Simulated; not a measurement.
# Rh3EuB, LDA: a self-consistent calculation at fixed positions

Program: an electronic-structure code (development build), plane waves with its own PAW datasets. The cell is strained, with displaced atoms. It was generated, and needn't be a real material.

## Input

Lengths are in Å, energies in eV and positions fractional. Keys for the starting density, mixing and convergence are left out.

```yaml
crystal:
  lattice:
    - [4.29794, 0.001346, 0.090674]
    - [0.001346, 4.120434, -0.009344]
    - [0.090674, -0.009344, 4.222808]
  atoms:
    - { symbol: Rh, position: [0.013884, 0.449027, 0.531977] }
    - { symbol: Rh, position: [0.517059, 0.941769, 0.496387] }
    - { symbol: Rh, position: [0.472314, 0.553058, 0.036727] }
    - { symbol: Eu, position: [0.982486, 0.021052, 0.028221] }
    - { symbol: B, position: [0.550429, 0.507055, 0.429025] }
kpoints:
  mp_grid: { grid: [4, 5, 4], shift: [0.0, 0.0, 0.5] }
magnetization:
  spin_polarized: false
scf:
  occupations: { method: fermi_dirac }
  lower_state_search: "off"
hamiltonian:
  pseudopotentials: { kind: paw }
  xc: lda
basis:
  ecutwfc: 420
```

## Result

- Free energy: -27546.4298 eV per cell, -5509.2860 eV per atom (its zero depends on the PAW datasets)
- Energy extrapolated to zero smearing: -27545.9947 eV per cell
- Valence electrons: 71
- k-points at the start of the run: 40
- Spin: not polarised

Electrons near each atom are the smooth valence density's integral over a sphere (radii in Å: Rh 1.40, Eu 1.40, B 1.15). The spheres may overlap, only waves up to 11 Å⁻¹ are summed, and the values aren't ionic charges.

| Atom | Electrons |
|---|---|
| Rh 1 | 16.40 |
| Rh 2 | 16.66 |
| Rh 3 | 16.76 |
| Eu 4 | 14.95 |
| B 5 | 4.15 |

Long-wave Fourier components of the smooth valence density, as its integral over the cell times exp(-iG·r), in electrons:

| h k l | d, Å | Re | Im |
|---|---|---|---|
| 1 0 0 | 4.295 | -2.73 | -0.03 |
| 0 0 1 | 4.220 | -3.07 | -3.81 |
| 0 1 0 | 4.120 | -2.54 | 3.40 |
| 1 0 1 | 3.076 | 0.67 | 2.39 |
| 1 1 0 | 2.974 | 0.65 | -7.66 |
| 1 -1 0 | 2.972 | 0.63 | 16.2 |
| 0 1 -1 | 2.955 | -0.71 | 2.47 |
| 1 0 -1 | 2.948 | 0.23 | -5.10 |
| 0 1 1 | 2.942 | 2.00 | 0.57 |
| 1 -1 1 | 2.468 | 30.5 | -6.26 |
| 1 1 1 | 2.462 | 32.0 | -2.24 |
| 1 1 -1 | 2.402 | 31.4 | 8.16 |
| 1 -1 -1 | 2.393 | 28.2 | 3.58 |
| 2 0 0 | 2.147 | 28.4 | 0.65 |

This state isn't known to be the ground state.
